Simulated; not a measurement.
# RbAlMo2O8, r2SCAN: a self-consistent calculation at fixed positions

Program: an electronic-structure code (development build), plane waves with its own PAW datasets. The cell is a known structure type with other elements put in, at an estimated volume. It was generated, and needn't be a real material.

## Input

Lengths are in Å, energies in eV and positions fractional. Keys for the starting density, mixing and convergence are left out.

```yaml
crystal:
  lattice:
    - [5.491675, 0.0, 0.0]
    - [-2.745838, 4.755933, 0.0]
    - [0.0, 0.0, 7.951107]
  atoms:
    - { symbol: Rb, position: [0.0, 0.0, 0.0] }
    - { symbol: Al, position: [0.0, 0.0, 0.5] }
    - { symbol: Mo, position: [0.33333, 0.66667, 0.70401], spin: 2.0 }
    - { symbol: Mo, position: [0.66667, 0.33333, 0.29599], spin: 2.0 }
    - { symbol: O, position: [0.33333, 0.66667, 0.9182] }
    - { symbol: O, position: [0.66667, 0.33333, 0.0818] }
    - { symbol: O, position: [0.1585, 0.317, 0.6377] }
    - { symbol: O, position: [0.683, 0.8415, 0.6377] }
    - { symbol: O, position: [0.1585, 0.8415, 0.6377] }
    - { symbol: O, position: [0.317, 0.1585, 0.3623] }
    - { symbol: O, position: [0.8415, 0.683, 0.3623] }
    - { symbol: O, position: [0.8415, 0.1585, 0.3623] }
kpoints:
  mp_grid: { grid: [4, 4, 3], shift: [0.0, 0.0, 0.5] }
magnetization:
  spin_polarized: true
scf:
  occupations: { method: cold, width: 0.0538 }
hamiltonian:
  pseudopotentials: { kind: paw }
  xc: r2scan
basis:
  ecutwfc: 500
```

## Result

- Free energy: -18310.5169 eV per cell, -1525.8764 eV per atom (its zero depends on the PAW datasets)
- Energy extrapolated to zero smearing: -18310.5169 eV per cell
- Valence electrons: 88
- k-points at the start of the run: 9
- Spin: collinear, with every site's spin moment under 0.01 μB

Electrons near each atom are the smooth valence density's integral over a sphere (radii in Å: Rb 1.40, Al 1.40, Mo 1.40, O 0.95). The spheres may overlap, only waves up to 11 Å⁻¹ are summed, and the values aren't ionic charges.

| Atom | Electrons |
|---|---|
| Rb 1 | 7.44 |
| Al 2 | 4.07 |
| Mo 3 | 14.81 |
| Mo 4 | 14.81 |
| O 5 | 5.78 |
| O 6 | 5.78 |
| O 7 | 5.88 |
| O 8 | 5.88 |
| O 9 | 5.88 |
| O 10 | 5.88 |
| O 11 | 5.88 |
| O 12 | 5.88 |

Long-wave Fourier components of the smooth valence density, as its integral over the cell times exp(-iG·r), in electrons:

| h k l | d, Å | Re | Im |
|---|---|---|---|
| 0 0 1 | 7.951 | -14.0 | 0.00 |
| 0 1 0 | 4.756 | -0.79 | 0.00 |
| 1 0 0 | 4.756 | -0.79 | 0.00 |
| 1 -1 0 | 4.756 | -0.79 | 0.00 |
| 1 0 1 | 4.082 | 24.6 | 0.00 |
| 1 0 -1 | 4.082 | -28.2 | 0.00 |
| 0 1 1 | 4.082 | -28.2 | 0.00 |
| 0 1 -1 | 4.082 | 24.6 | 0.00 |
| 1 -1 1 | 4.082 | -28.2 | 0.00 |
| 1 -1 -1 | 4.082 | 24.6 | 0.00 |
| 0 0 2 | 3.976 | -8.74 | 0.00 |
| 0 1 2 | 3.050 | 15.0 | 0.00 |
| 0 1 -2 | 3.050 | 0.32 | 0.00 |
| 1 0 2 | 3.050 | 0.32 | 0.00 |

This state isn't known to be the ground state.
